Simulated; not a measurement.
# KRu4O8, a composed functional: a self-consistent calculation at fixed positions

Program: an electronic-structure code (development build), plane waves with its own PAW datasets. The cell matches entry 1004080 of the Crystallography Open Database, at 1.020 times its volume per atom.

## Input

Lengths are in Å, energies in eV and positions fractional. Keys for the starting density, mixing and convergence are left out.

```yaml
crystal:
  lattice:
    - [-4.9648629, 4.9648629, 1.57561177]
    - [4.9648629, -4.9648629, 1.57561177]
    - [4.9648629, 4.9648629, -1.57561177]
  atoms:
    - { symbol: K, position: [0.5, 0.5, 0.0] }
    - { symbol: Ru, position: [0.16757, 0.35023, 0.5178] }
    - { symbol: Ru, position: [0.35023, 0.83243, 0.18266] }
    - { symbol: Ru, position: [0.83243, 0.64977, 0.4822] }
    - { symbol: Ru, position: [0.64977, 0.16757, 0.81734] }
    - { symbol: O, position: [0.19834, 0.14907, 0.34741] }
    - { symbol: O, position: [0.14907, 0.80166, 0.95073] }
    - { symbol: O, position: [0.80166, 0.85093, 0.65259] }
    - { symbol: O, position: [0.85093, 0.19834, 0.04927] }
    - { symbol: O, position: [0.15802, 0.54518, 0.7032] }
    - { symbol: O, position: [0.54518, 0.84198, 0.38716] }
    - { symbol: O, position: [0.84198, 0.45482, 0.2968] }
    - { symbol: O, position: [0.45482, 0.15802, 0.61284] }
kpoints:
  mp_grid: { grid: [6, 6, 3], shift: [0.5, 0.5, 0.0] }
magnetization:
  spin_polarized: false
scf:
  occupations: { method: fermi_dirac }
  lower_state_search: "off"
hamiltonian:
  pseudopotentials: { kind: paw }
  xc: { exchange: rpw86, correlation: pbe }
basis:
  ecutwfc: 420
```

## Result

- Free energy: -29821.7778 eV per cell, -2293.9829 eV per atom (its zero depends on the PAW datasets)
- Energy extrapolated to zero smearing: -29821.6548 eV per cell
- Valence electrons: 121
- k-points at the start of the run: 54
- Spin: not polarised

Electrons near each atom are the smooth valence density's integral over a sphere (radii in Å: K 1.40, Ru 1.40, O 0.95). The spheres may overlap, only waves up to 11 Å⁻¹ are summed, and the values aren't ionic charges.

| Atom | Electrons |
|---|---|
| K 1 | 7.84 |
| Ru 2 | 15.64 |
| Ru 3 | 15.64 |
| Ru 4 | 15.64 |
| Ru 5 | 15.64 |
| O 6 | 5.70 |
| O 7 | 5.70 |
| O 8 | 5.70 |
| O 9 | 5.70 |
| O 10 | 5.74 |
| O 11 | 5.74 |
| O 12 | 5.74 |
| O 13 | 5.74 |

Long-wave Fourier components of the smooth valence density, as its integral over the cell times exp(-iG·r), in electrons:

| h k l | d, Å | Re | Im |
|---|---|---|---|
| 0 0 1 | 7.021 | -16.5 | 0.00 |
| 1 -1 0 | 7.021 | -16.5 | 0.00 |
| 1 -1 1 | 4.965 | -21.2 | 0.00 |
| 1 -1 -1 | 4.965 | -21.2 | 0.00 |
| 0 0 2 | 3.511 | 10.4 | 0.00 |
| 2 -2 0 | 3.511 | 10.4 | 0.00 |
| 1 -1 2 | 3.140 | 31.5 | 0.00 |
| 1 -1 -2 | 3.140 | 16.8 | 0.00 |
| 2 -2 1 | 3.140 | 16.8 | 0.00 |
| 2 -2 -1 | 3.140 | 31.5 | 0.00 |
| 0 1 0 | 3.004 | -2.33 | 0.00 |
| 0 1 -1 | 3.004 | -2.33 | 0.00 |
| 1 0 0 | 3.004 | -2.33 | 0.00 |
| 1 0 -1 | 3.004 | -2.33 | 0.00 |

This state isn't known to be the ground state.
